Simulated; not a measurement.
# N6Cl4Fe2S4, r2SCAN: a self-consistent calculation at fixed positions

Program: an electronic-structure code (development build), plane waves with its own PAW datasets. The cell is a known structure type with other elements put in, then strained and with its atoms displaced. It was generated, and needn't be a real material.

## Input

Lengths are in Å, energies in eV and positions fractional. Keys for the starting density, mixing and convergence are left out.

```yaml
crystal:
  lattice:
    - [5.758234, 0.002536, -0.014548]
    - [-0.921905, 6.920926, 0.015311]
    - [-1.321515, -0.892568, 7.54328]
  atoms:
    - { symbol: "N", position: [0.938393, 0.080454, 0.850942] }
    - { symbol: "N", position: [0.057625, 0.916396, 0.147729] }
    - { symbol: "N", position: [0.329316, 0.301882, 0.840069] }
    - { symbol: "N", position: [0.660016, 0.700183, 0.157787] }
    - { symbol: Cl, position: [0.364483, 0.880422, 0.815633] }
    - { symbol: Cl, position: [0.626427, 0.124666, 0.169359] }
    - { symbol: Fe, position: [0.237663, 0.155924, 0.993603] }
    - { symbol: Fe, position: [0.767794, 0.852939, 0.022139] }
    - { symbol: S, position: [0.258406, 0.373613, 0.652477] }
    - { symbol: S, position: [0.749146, 0.631386, 0.345984] }
    - { symbol: "N", position: [0.987564, 0.262815, 0.572572] }
    - { symbol: "N", position: [0.016006, 0.732843, 0.424402] }
    - { symbol: Cl, position: [0.190764, 0.37909, 0.206784] }
    - { symbol: Cl, position: [0.812721, 0.617277, 0.804925] }
    - { symbol: S, position: [0.818114, 0.116654, 0.663067] }
    - { symbol: S, position: [0.189205, 0.882075, 0.331393] }
kpoints:
  mp_grid: { grid: [3, 3, 3], shift: [0.0, 0.5, 0.0] }
magnetization:
  spin_polarized: false
scf:
  occupations: { method: methfessel_paxton, width: 0.125 }
  lower_state_search: "off"
hamiltonian:
  pseudopotentials: { kind: paw }
  xc: r2scan
basis:
  ecutwfc: 500
```

## Result

- Free energy: -19234.8108 eV per cell, -1202.1757 eV per atom (its zero depends on the PAW datasets)
- Energy extrapolated to zero smearing: -19234.8131 eV per cell
- Valence electrons: 114
- k-points at the start of the run: 14
- Spin: not polarised

Electrons near each atom are the smooth valence density's integral over a sphere (radii in Å: N 1.02, Cl 1.28, Fe 1.40, S 1.32). The spheres may overlap, only waves up to 11 Å⁻¹ are summed, and the values aren't ionic charges.

| Atom | Electrons |
|---|---|
| N 1 | 5.08 |
| N 2 | 5.17 |
| N 3 | 5.05 |
| N 4 | 5.09 |
| Cl 5 | 6.15 |
| Cl 6 | 6.19 |
| Fe 7 | 16.36 |
| Fe 8 | 16.62 |
| S 9 | 6.26 |
| S 10 | 6.35 |
| N 11 | 5.22 |
| N 12 | 5.22 |
| Cl 13 | 6.21 |
| Cl 14 | 6.18 |
| S 15 | 6.44 |
| S 16 | 6.38 |

Long-wave Fourier components of the smooth valence density, as its integral over the cell times exp(-iG·r), in electrons:

| h k l | d, Å | Re | Im |
|---|---|---|---|
| 0 0 1 | 7.542 | 30.5 | -1.46 |
| 0 1 0 | 6.875 | 21.5 | -0.48 |
| 1 0 0 | 5.606 | 15.1 | -0.52 |
| 0 1 -1 | 5.401 | 8.89 | 0.09 |
| 1 0 -1 | 4.969 | -9.78 | 0.43 |
| 0 1 1 | 4.811 | 32.3 | -1.03 |
| 1 -1 0 | 4.705 | 32.1 | 0.10 |
| 1 0 1 | 4.142 | -2.21 | 0.41 |
| 1 -1 -1 | 4.141 | 32.4 | 0.81 |
| 1 1 0 | 4.057 | -23.9 | 0.95 |
| 1 1 -1 | 3.923 | -26.8 | -0.18 |
| 1 -1 1 | 3.857 | 19.2 | -1.45 |
| 0 0 2 | 3.771 | 5.57 | -2.47 |
| 0 1 -2 | 3.480 | 20.7 | 1.18 |

This state isn't known to be the ground state.
